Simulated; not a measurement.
# Tl5As5, PBE: a self-consistent calculation at fixed positions

Program: an electronic-structure code (development build), plane waves with its own PAW datasets. The system is an isolated atom, molecule or cluster in a periodic box.

## Input

Lengths are in Å, energies in eV and positions fractional. Keys for the starting density, mixing and convergence are left out.

```yaml
crystal:
  lattice:
    - [15.533674, 0.0, 0.0]
    - [0.0, 16.653389, 0.0]
    - [0.0, 0.0, 12.889129]
  atoms:
    - { symbol: Tl, position: [0.465654154, 0.545385352, 0.495384277] }
    - { symbol: As, position: [0.579231293, 0.680650972, 0.588187106] }
    - { symbol: As, position: [0.494565401, 0.370123025, 0.517291617] }
    - { symbol: As, position: [0.293380172, 0.591377305, 0.391356057] }
    - { symbol: As, position: [0.557274046, 0.551870901, 0.2934359] }
    - { symbol: As, position: [0.36076718, 0.544258196, 0.7065641] }
    - { symbol: Tl, position: [0.379640845, 0.227108914, 0.440284022] }
    - { symbol: Tl, position: [0.756520389, 0.624167158, 0.682759011] }
    - { symbol: Tl, position: [0.243479611, 0.772891086, 0.359930963] }
    - { symbol: Tl, position: [0.674896917, 0.315054455, 0.629492718] }
kpoints:
  mp_grid: { grid: [1, 1, 1], shift: [0.0, 0.0, 0.0] }
magnetization:
  spin_polarized: false
scf:
  occupations: { method: gaussian, width: 0.0267 }
  lower_state_search: "off"
hamiltonian:
  pseudopotentials: { kind: paw }
  xc: pbe
basis:
  ecutwfc: 420
```

## Result

- Free energy: -81486.8870 eV per cell, -8148.6887 eV per atom (its zero depends on the PAW datasets)
- Energy extrapolated to zero smearing: -81486.8683 eV per cell
- Valence electrons: 140
- k-points at the start of the run: 1
- Spin: not polarised

Electrons near each atom are the smooth valence density's integral over a sphere (radii in Å: Tl 1.40, As 1.40). The spheres may overlap, only waves up to 11 Å⁻¹ are summed, and the values aren't ionic charges.

| Atom | Electrons |
|---|---|
| Tl 1 | 11.14 |
| As 2 | 13.58 |
| As 3 | 13.66 |
| As 4 | 13.57 |
| As 5 | 13.50 |
| As 6 | 13.46 |
| Tl 7 | 11.12 |
| Tl 8 | 11.13 |
| Tl 9 | 11.12 |
| Tl 10 | 11.11 |

Long-wave Fourier components of the smooth valence density, as its integral over the cell times exp(-iG·r), in electrons:

| h k l | d, Å | Re | Im |
|---|---|---|---|
| 0 1 0 | 16.653 | -79.9 | 20.5 |
| 1 0 0 | 15.534 | -81.4 | -14.1 |
| 0 0 1 | 12.889 | -91.9 | 5.85 |
| 1 1 0 | 11.359 | 61.1 | 2.97 |
| 1 -1 0 | 11.359 | 44.7 | 0.61 |
| 0 1 1 | 10.193 | 52.8 | -14.7 |
| 0 1 -1 | 10.193 | 42.8 | 4.76 |
| 1 0 1 | 9.919 | 29.9 | 10.6 |
| 1 0 -1 | 9.919 | 85.3 | 14.7 |
| 1 1 1 | 8.522 | -33.9 | -18.8 |
| 1 1 -1 | 8.522 | -42.6 | 2.70 |
| 1 -1 1 | 8.522 | -27.7 | 12.7 |
| 1 -1 -1 | 8.522 | -31.0 | -6.30 |
| 0 2 0 | 8.327 | -1.18 | -35.1 |

This state isn't known to be the ground state.
